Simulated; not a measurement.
# AgS9Bi5As, a composed functional: a self-consistent calculation at fixed positions

Program: an electronic-structure code (development build), plane waves with its own PAW datasets. The cell is a crystal's, with a point defect. It was generated, and needn't be a real material.

## Input

Lengths are in Å, energies in eV and positions fractional. Keys for the starting density, mixing and convergence are left out.

```yaml
crystal:
  lattice:
    - [-0.046597, 4.041011, -0.003767]
    - [6.92241, -2.100262, 0.113146]
    - [1.682116, -0.008554, -14.178047]
  atoms:
    - { symbol: Ag, position: [0.509519, 0.998529, 0.496435] }
    - { symbol: S, position: [0.082566, 0.162903, 0.777367] }
    - { symbol: S, position: [0.901348, 0.828441, 0.229905] }
    - { symbol: S, position: [0.200832, 0.428809, 0.134941] }
    - { symbol: S, position: [0.793697, 0.581134, 0.872924] }
    - { symbol: Bi, position: [0.459176, 0.903288, 0.800866] }
    - { symbol: Bi, position: [0.532935, 0.082348, 0.190814] }
    - { symbol: Bi, position: [0.161146, 0.289615, 0.938923] }
    - { symbol: Bi, position: [0.835422, 0.703693, 0.06133] }
    - { symbol: S, position: [0.127659, 0.256751, 0.527439] }
    - { symbol: S, position: [0.847821, 0.717827, 0.468185] }
    - { symbol: S, position: [0.507686, 0.003371, 0.00424] }
    - { symbol: As, position: [0.289549, 0.523098, 0.382177] }
    - { symbol: Bi, position: [0.784109, 0.520684, 0.626806] }
    - { symbol: S, position: [0.391535, 0.767125, 0.645034] }
    - { symbol: S, position: [0.61613, 0.225115, 0.35153] }
kpoints:
  mp_grid: { grid: [5, 3, 2], shift: [0.0, 0.5, 0.0] }
magnetization:
  spin_polarized: false
scf:
  occupations: { method: fermi_dirac, width: 0.0129 }
  lower_state_search: "off"
hamiltonian:
  pseudopotentials: { kind: paw }
  xc: { exchange: rpw86, correlation: vwn5 }
basis:
  ecutwfc: 420
```

## Result

- Free energy: -83924.1396 eV per cell, -5245.2587 eV per atom (its zero depends on the PAW datasets)
- Energy extrapolated to zero smearing: -83924.1385 eV per cell
- Valence electrons: 163
- k-points at the start of the run: 16
- Spin: not polarised

Electrons near each atom are the smooth valence density's integral over a sphere (radii in Å: Ag 1.40, S 1.32, Bi 1.40, As 1.40). The spheres may overlap, only waves up to 11 Å⁻¹ are summed, and the values aren't ionic charges.

| Atom | Electrons |
|---|---|
| Ag 1 | 18.04 |
| S 2 | 5.39 |
| S 3 | 5.34 |
| S 4 | 5.24 |
| S 5 | 5.28 |
| Bi 6 | 12.74 |
| Bi 7 | 12.73 |
| Bi 8 | 12.70 |
| Bi 9 | 12.68 |
| S 10 | 5.19 |
| S 11 | 5.29 |
| S 12 | 5.39 |
| As 13 | 13.49 |
| Bi 14 | 12.71 |
| S 15 | 5.51 |
| S 16 | 5.29 |

Long-wave Fourier components of the smooth valence density, as its integral over the cell times exp(-iG·r), in electrons:

| h k l | d, Å | Re | Im |
|---|---|---|---|
| 0 0 1 | 14.203 | -5.96 | -0.40 |
| 0 0 2 | 7.102 | 18.5 | 0.83 |
| 0 1 0 | 6.863 | 7.22 | 4.73 |
| 0 1 1 | 6.441 | -1.90 | -3.02 |
| 0 1 -1 | 5.947 | 6.41 | -2.52 |
| 0 1 2 | 5.207 | 6.43 | -2.09 |
| 0 0 3 | 4.734 | -15.9 | -4.40 |
| 0 1 -2 | 4.702 | -14.3 | 0.17 |
| 0 1 3 | 4.097 | -20.1 | 2.27 |
| 1 -1 0 | 3.900 | -15.6 | 3.40 |
| 1 0 0 | 3.852 | -20.4 | 0.02 |
| 1 -1 -1 | 3.788 | 16.5 | -2.14 |
| 1 0 1 | 3.746 | 15.2 | 4.32 |
| 1 -1 1 | 3.735 | 17.1 | -3.46 |

This state isn't known to be the ground state.
